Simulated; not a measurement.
# Re2O2S2Tb2, PBE: a self-consistent calculation at fixed positions

Program: an electronic-structure code (development build), plane waves with its own PAW datasets. The cell is a known structure type with other elements put in, at an estimated volume. It was generated, and needn't be a real material.

## Input

Lengths are in Å, energies in eV and positions fractional. Keys for the starting density, mixing and convergence are left out.

```yaml
crystal:
  lattice:
    - [3.92289465, 0.0, 0.0]
    - [0.0, 3.92289465, 0.0]
    - [0.0, 0.0, 8.75531922]
  atoms:
    - { symbol: Re, position: [0.75, 0.25, 0.5], spin: 2.0 }
    - { symbol: Re, position: [0.25, 0.75, 0.5], spin: 2.0 }
    - { symbol: O, position: [0.75, 0.25, 0.0] }
    - { symbol: O, position: [0.25, 0.75, 0.0] }
    - { symbol: S, position: [0.25, 0.25, 0.6929] }
    - { symbol: S, position: [0.75, 0.75, 0.3071] }
    - { symbol: Tb, position: [0.25, 0.25, 0.1356], spin: 6.0 }
    - { symbol: Tb, position: [0.75, 0.75, 0.8644], spin: 6.0 }
kpoints:
  mp_grid: { grid: [5, 5, 2], shift: [0.0, 0.0, 0.0] }
magnetization:
  spin_polarized: true
scf:
  occupations: { method: fermi_dirac }
hamiltonian:
  pseudopotentials: { kind: paw }
  xc: pbe
basis:
  ecutwfc: 420
```

## Result

- Free energy: -44569.2317 eV per cell, -5571.1540 eV per atom (its zero depends on the PAW datasets)
- Energy extrapolated to zero smearing: -44568.9816 eV per cell
- Valence electrons: 92
- k-points at the start of the run: 26 (the crystal's symmetry wasn't imposed)
- Spin: collinear
- Total spin moment of the cell: about 11.1 μB

Electrons near each atom are the smooth valence density's integral over a sphere (radii in Å: Re 1.40, O 0.95, S 1.32, Tb 1.40). The spheres may overlap, only waves up to 11 Å⁻¹ are summed, and the values aren't ionic charges. The spin moments are the program's own, from other spheres that don't overlap.

| Atom | Electrons | Spin moment, μB |
|---|---|---|
| Re 1 | 13.60 | -0.20 |
| Re 2 | 13.60 | -0.20 |
| O 3 | 5.72 | 0.03 |
| O 4 | 5.72 | 0.03 |
| S 5 | 5.42 | -0.03 |
| S 6 | 5.42 | -0.03 |
| Tb 7 | 16.83 | 5.73 |
| Tb 8 | 16.82 | 5.73 |

Long-wave Fourier components of the smooth valence density, as its integral over the cell times exp(-iG·r), in electrons:

| h k l | d, Å | Re | Im |
|---|---|---|---|
| 0 0 1 | 8.755 | 3.32 | 0.00 |
| 0 0 2 | 4.378 | 23.1 | 0.00 |
| 0 1 1 | 3.580 | -13.4 | 0.00 |
| 0 1 -1 | 3.580 | 13.4 | 0.00 |
| 1 0 1 | 3.580 | -13.4 | 0.00 |
| 1 0 -1 | 3.580 | 13.4 | 0.00 |
| 0 1 2 | 2.921 | -25.6 | 0.00 |
| 0 1 -2 | 2.921 | 25.6 | 0.00 |
| 1 0 2 | 2.921 | -25.6 | 0.00 |
| 1 0 -2 | 2.921 | 25.6 | 0.00 |
| 0 0 3 | 2.918 | -21.6 | 0.00 |
| 1 1 0 | 2.774 | -2.59 | 0.00 |
| 1 -1 0 | 2.774 | 2.59 | 0.00 |
| 1 1 1 | 2.644 | -18.1 | 0.00 |

This state isn't known to be the ground state. An open f shell has many self-consistent states, and a run often ends in a higher one.
